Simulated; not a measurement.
# Ca4Ga4Pt4, PBE: a self-consistent calculation at fixed positions

Program: an electronic-structure code (development build), plane waves with its own PAW datasets. The cell is disordered. It was generated, and needn't be a real material.

## Input

Lengths are in Å, energies in eV and positions fractional. Keys for the starting density, mixing and convergence are left out.

```yaml
crystal:
  lattice:
    - [7.085366, -0.61097, 0.096518]
    - [1.749828, 6.253388, 0.173855]
    - [1.374657, 0.381827, 5.944599]
  atoms:
    - { symbol: Ca, position: [0.384459, 0.61722, 0.93693] }
    - { symbol: Ca, position: [0.06106, 0.745633, 0.371937] }
    - { symbol: Ca, position: [0.733875, 0.150361, 0.300491] }
    - { symbol: Ca, position: [0.793851, 0.320954, 0.761081] }
    - { symbol: Ga, position: [0.180963, 0.295228, 0.400373] }
    - { symbol: Ga, position: [0.498985, 0.558434, 0.367678] }
    - { symbol: Ga, position: [0.318894, 0.925479, 0.560997] }
    - { symbol: Ga, position: [0.108108, 0.228883, 0.030438] }
    - { symbol: Pt, position: [0.009376, 0.900264, 0.903672] }
    - { symbol: Pt, position: [0.708041, 0.852543, 0.721143] }
    - { symbol: Pt, position: [0.45309, 0.008953, 0.084618] }
    - { symbol: Pt, position: [0.410735, 0.252821, 0.690909] }
kpoints:
  mp_grid: { grid: [3, 3, 3], shift: [0.0, 0.0, 0.0] }
magnetization:
  spin_polarized: false
scf:
  occupations: { method: tetrahedron }
  lower_state_search: "off"
hamiltonian:
  pseudopotentials: { kind: paw }
  xc: pbe
basis:
  ecutwfc: 420
```

## Result

- Free energy: -72496.2307 eV per cell, -6041.3526 eV per atom (its zero depends on the PAW datasets)
- Valence electrons: 164
- k-points at the start of the run: 14
- Spin: not polarised

Electrons near each atom are the smooth valence density's integral over a sphere (radii in Å: Ca 1.40, Ga 1.40, Pt 1.40). The spheres may overlap, only waves up to 11 Å⁻¹ are summed, and the values aren't ionic charges.

| Atom | Electrons |
|---|---|
| Ca 1 | 8.58 |
| Ca 2 | 8.53 |
| Ca 3 | 8.56 |
| Ca 4 | 8.48 |
| Ga 5 | 12.10 |
| Ga 6 | 11.93 |
| Ga 7 | 12.09 |
| Ga 8 | 12.10 |
| Pt 9 | 16.93 |
| Pt 10 | 16.91 |
| Pt 11 | 16.90 |
| Pt 12 | 17.07 |

Long-wave Fourier components of the smooth valence density, as the integral over the cell of the density times exp(-iG·r), in electrons:

| h k l | d, Å | Re | Im |
|---|---|---|---|
| 1 0 0 | 6.832 | -17.0 | -20.0 |
| 0 1 0 | 6.345 | 30.8 | -8.40 |
| 0 0 1 | 5.912 | 1.21 | 15.4 |
| 1 1 0 | 5.065 | -7.50 | 3.80 |
| 1 0 1 | 5.024 | -0.19 | -0.34 |
| 0 1 1 | 4.580 | 9.83 | 12.0 |
| 1 1 1 | 4.411 | -7.08 | -8.48 |
| 1 -1 0 | 4.321 | 16.0 | 0.26 |
| 0 1 -1 | 4.109 | 20.8 | -9.87 |
| 1 0 -1 | 4.067 | 22.6 | 4.12 |
| 1 -1 1 | 3.591 | 9.57 | 16.5 |
| 1 1 -1 | 3.455 | 10.7 | 0.89 |
| 2 0 0 | 3.416 | 10.0 | 4.57 |
| 1 -1 -1 | 3.394 | -9.95 | -5.36 |

This state isn't known to be the ground state.
